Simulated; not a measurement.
# TeCu2MgO12F, a composed functional: a self-consistent calculation at fixed positions

Program: an electronic-structure code (development build), plane waves with its own PAW datasets. The cell is a crystal's, with a point defect. It was generated, and needn't be a real material.

## Input

Lengths are in Å, energies in eV and positions fractional. Keys for the starting density, mixing and convergence are left out.

```yaml
crystal:
  lattice:
    - [2.650983, 4.579094, -0.097691]
    - [-2.679762, 4.59571, 0.056972]
    - [-0.282764, -0.042982, 9.746534]
  atoms:
    - { symbol: Te, position: [0.015114, 0.0054, 0.994825] }
    - { symbol: Cu, position: [0.335639, 0.361054, 0.001197] }
    - { symbol: Cu, position: [0.668202, 0.665094, 0.98951] }
    - { symbol: Mg, position: [0.991398, 0.981259, 0.507672] }
    - { symbol: O, position: [0.321266, 0.698164, 0.099135] }
    - { symbol: O, position: [0.00012, 0.323791, 0.105141] }
    - { symbol: O, position: [0.712499, 0.99432, 0.103789] }
    - { symbol: O, position: [0.993039, 0.675341, 0.896841] }
    - { symbol: O, position: [0.662682, 0.304579, 0.885132] }
    - { symbol: O, position: [0.334356, 0.994867, 0.898866] }
    - { symbol: O, position: [0.318719, 0.663584, 0.377975] }
    - { symbol: O, position: [0.01089, 0.3035, 0.369321] }
    - { symbol: O, position: [0.704825, 0.006445, 0.367975] }
    - { symbol: O, position: [0.994932, 0.672395, 0.628412] }
    - { symbol: O, position: [0.667712, 0.342398, 0.633451] }
    - { symbol: O, position: [0.328995, 0.001991, 0.613746] }
    - { symbol: F, position: [0.974588, 0.387689, 0.758601] }
kpoints:
  mp_grid: { grid: [4, 4, 2], shift: [0.5, 0.0, 0.0] }
magnetization:
  spin_polarized: false
scf:
  occupations: { method: cold, width: 0.0204 }
  lower_state_search: "off"
hamiltonian:
  pseudopotentials: { kind: paw }
  xc: { exchange: { b88: 0.69, rpbe: 0.31 }, correlation: lyp }
total_charge: -1
basis:
  ecutwfc: 420
```

## Result

- Free energy: -29787.8124 eV per cell, -1752.2243 eV per atom (its zero depends on the PAW datasets)
- Energy extrapolated to zero smearing: -29787.8123 eV per cell
- Valence electrons: 144
- k-points at the start of the run: 16
- Spin: not polarised

Electrons near each atom are the smooth valence density's integral over a sphere (radii in Å: Te 1.40, Cu 1.40, Mg 1.40, O 0.95, F 0.96). The spheres may overlap, only waves up to 11 Å⁻¹ are summed, and the values aren't ionic charges.

| Atom | Electrons |
|---|---|
| Te 1 | 15.11 |
| Cu 2 | 18.82 |
| Cu 3 | 18.88 |
| Mg 4 | 9.57 |
| O 5 | 5.71 |
| O 6 | 5.60 |
| O 7 | 5.58 |
| O 8 | 5.61 |
| O 9 | 5.59 |
| O 10 | 5.66 |
| O 11 | 5.16 |
| O 12 | 5.16 |
| O 13 | 5.22 |
| O 14 | 5.23 |
| O 15 | 5.15 |
| O 16 | 5.20 |
| F 17 | 6.44 |

Long-wave Fourier components of the smooth valence density, as its integral over the cell times exp(-iG·r), in electrons:

| h k l | d, Å | Re | Im |
|---|---|---|---|
| 0 0 1 | 9.734 | 45.5 | 8.84 |
| 0 0 2 | 4.867 | 55.0 | 2.81 |
| 0 1 0 | 4.618 | -0.57 | -1.96 |
| 1 0 0 | 4.591 | 12.8 | 1.06 |
| 1 1 0 | 4.587 | 5.58 | -2.29 |
| 0 1 1 | 4.248 | -11.5 | -5.10 |
| 1 0 -1 | 4.243 | -9.84 | -4.57 |
| 1 1 -1 | 4.164 | -15.6 | 3.59 |
| 1 1 1 | 4.135 | -4.99 | -6.16 |
| 0 1 -1 | 4.100 | -16.8 | 6.28 |
| 1 0 1 | 4.068 | -14.5 | 3.31 |
| 1 0 -2 | 3.435 | -1.55 | -2.83 |
| 0 1 2 | 3.429 | 5.80 | 6.52 |
| 1 1 -2 | 3.353 | 7.60 | 5.45 |

This state isn't known to be the ground state.
